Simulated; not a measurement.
# Nb4Cu4N4, PBE: a self-consistent calculation at fixed positions

Program: an electronic-structure code (development build), plane waves with its own PAW datasets. The cell is a known structure type with other elements put in, at an estimated volume. It was generated, and needn't be a real material.

## Input

Lengths are in Å, energies in eV and positions fractional. Keys for the starting density, mixing and convergence are left out.

```yaml
crystal:
  lattice:
    - [4.30413784, 0.0, 0.0]
    - [0.0, 4.30413784, 0.0]
    - [0.0, 0.0, 7.396323]
  atoms:
    - { symbol: Nb, position: [0.0, 0.5, 0.675], spin: -1.0 }
    - { symbol: Nb, position: [0.5, 0.0, 0.675], spin: -1.0 }
    - { symbol: Nb, position: [0.0, 0.0, 0.325], spin: -1.0 }
    - { symbol: Nb, position: [0.5, 0.5, 0.325], spin: -1.0 }
    - { symbol: Cu, position: [0.0, 0.0, 0.915], spin: 1.0 }
    - { symbol: Cu, position: [0.5, 0.5, 0.915], spin: 1.0 }
    - { symbol: Cu, position: [0.0, 0.5, 0.095], spin: 1.0 }
    - { symbol: Cu, position: [0.5, 0.0, 0.095], spin: 1.0 }
    - { symbol: "N", position: [0.0, 0.0, 0.625] }
    - { symbol: "N", position: [0.5, 0.5, 0.625] }
    - { symbol: "N", position: [0.0, 0.5, 0.375] }
    - { symbol: "N", position: [0.5, 0.0, 0.375] }
kpoints:
  mp_grid: { grid: [4, 4, 3], shift: [0.0, 0.0, 0.5] }
magnetization:
  spin_polarized: true
scf:
  occupations: { method: fermi_dirac, width: 0.0535 }
hamiltonian:
  pseudopotentials: { kind: paw }
  xc: pbe
basis:
  ecutwfc: 420
```

## Result

- Free energy: -46251.6467 eV per cell, -3854.3039 eV per atom (its zero depends on the PAW datasets)
- Energy extrapolated to zero smearing: -46251.6048 eV per cell
- Valence electrons: 148
- k-points at the start of the run: 12
- Spin: collinear, with every site's spin moment under 0.01 μB

Electrons near each atom are the smooth valence density's integral over a sphere (radii in Å: Nb 1.40, Cu 1.40, N 1.02). The spheres may overlap, only waves up to 11 Å⁻¹ are summed, and the values aren't ionic charges.

| Atom | Electrons |
|---|---|
| Nb 1 | 11.59 |
| Nb 2 | 11.59 |
| Nb 3 | 11.63 |
| Nb 4 | 11.63 |
| Cu 5 | 18.84 |
| Cu 6 | 18.84 |
| Cu 7 | 18.93 |
| Cu 8 | 18.93 |
| N 9 | 5.04 |
| N 10 | 5.04 |
| N 11 | 5.06 |
| N 12 | 5.06 |

Long-wave Fourier components of the smooth valence density, as its integral over the cell times exp(-iG·r), in electrons:

| h k l | d, Å | Re | Im |
|---|---|---|---|
| 0 0 1 | 7.396 | 27.0 | -1.91 |
| 0 0 2 | 3.698 | 7.54 | -1.70 |
| 1 1 1 | 2.814 | 0.95 | 17.0 |
| 1 1 -1 | 2.814 | 0.95 | -17.0 |
| 1 -1 1 | 2.814 | 0.95 | 17.0 |
| 1 -1 -1 | 2.814 | 0.95 | -17.0 |
| 0 0 3 | 2.465 | 22.4 | 0.62 |
| 1 1 2 | 2.350 | 2.90 | 51.2 |
| 1 1 -2 | 2.350 | 2.90 | -51.2 |
| 1 -1 2 | 2.350 | 2.90 | 51.2 |
| 1 -1 -2 | 2.350 | 2.90 | -51.2 |
| 0 2 0 | 2.152 | 74.0 | 0.00 |
| 2 0 0 | 2.152 | 74.0 | 0.00 |
| 0 2 1 | 2.066 | 25.8 | -1.24 |

This state isn't known to be the ground state.
